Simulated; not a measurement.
# Ga4Hf2, r2SCAN: a self-consistent calculation at fixed positions

Program: an electronic-structure code (development build), plane waves with its own PAW datasets. The cell is a known structure type with other elements put in, at an estimated volume. It was generated, and needn't be a real material.

## Input

Lengths are in Å, energies in eV and positions fractional. Keys for the starting density, mixing and convergence are left out.

```yaml
crystal:
  lattice:
    - [3.792001, 0.0, 0.0]
    - [1.896001, -7.523075, 0.0]
    - [0.0, 0.0, -3.759988]
  atoms:
    - { symbol: Ga, position: [0.441, 0.118, 0.75] }
    - { symbol: Ga, position: [0.559, 0.882, 0.25] }
    - { symbol: Hf, position: [0.106, 0.788, 0.75] }
    - { symbol: Hf, position: [0.894, 0.212, 0.25] }
    - { symbol: Ga, position: [0.75, 0.5, 0.75] }
    - { symbol: Ga, position: [0.25, 0.5, 0.25] }
kpoints:
  mp_grid: { grid: [5, 3, 5], shift: [0.0, 0.5, 0.5] }
magnetization:
  spin_polarized: false
scf:
  occupations: { method: methfessel_paxton, width: 0.2561 }
  lower_state_search: "off"
hamiltonian:
  pseudopotentials: { kind: paw }
  xc: r2scan
basis:
  ecutwfc: 500
```

## Result

- Free energy: -46629.0723 eV per cell, -7771.5121 eV per atom (its zero depends on the PAW datasets)
- Energy extrapolated to zero smearing: -46629.0712 eV per cell
- Valence electrons: 104
- k-points at the start of the run: 24
- Spin: not polarised

Electrons near each atom are the smooth valence density's integral over a sphere (radii in Å: Ga 1.40, Hf 1.40). The spheres may overlap, only waves up to 11 Å⁻¹ are summed, and the values aren't ionic charges.

| Atom | Electrons |
|---|---|
| Ga 1 | 12.35 |
| Ga 2 | 12.35 |
| Hf 3 | 23.94 |
| Hf 4 | 23.94 |
| Ga 5 | 12.21 |
| Ga 6 | 12.21 |

Long-wave Fourier components of the smooth valence density, as its integral over the cell times exp(-iG·r), in electrons:

| h k l | d, Å | Re | Im |
|---|---|---|---|
| 0 1 0 | 7.523 | 5.03 | 0.00 |
| 0 2 0 | 3.761 | -13.0 | 0.00 |
| 1 0 0 | 3.677 | 11.9 | 0.00 |
| 1 1 0 | 3.677 | 11.9 | 0.00 |
| 0 1 1 | 3.363 | -23.1 | 0.00 |
| 0 1 -1 | 3.363 | 23.1 | 0.00 |
| 1 2 0 | 3.025 | -22.5 | 0.00 |
| 1 -1 0 | 3.025 | -22.5 | 0.00 |
| 0 2 1 | 2.659 | 2.32 | 0.00 |
| 0 2 -1 | 2.659 | -2.32 | 0.00 |
| 1 0 1 | 2.629 | 8.72 | 0.00 |
| 1 0 -1 | 2.629 | -8.72 | 0.00 |
| 1 1 1 | 2.629 | -8.72 | 0.00 |
| 1 1 -1 | 2.629 | 8.72 | 0.00 |

This state isn't known to be the ground state.
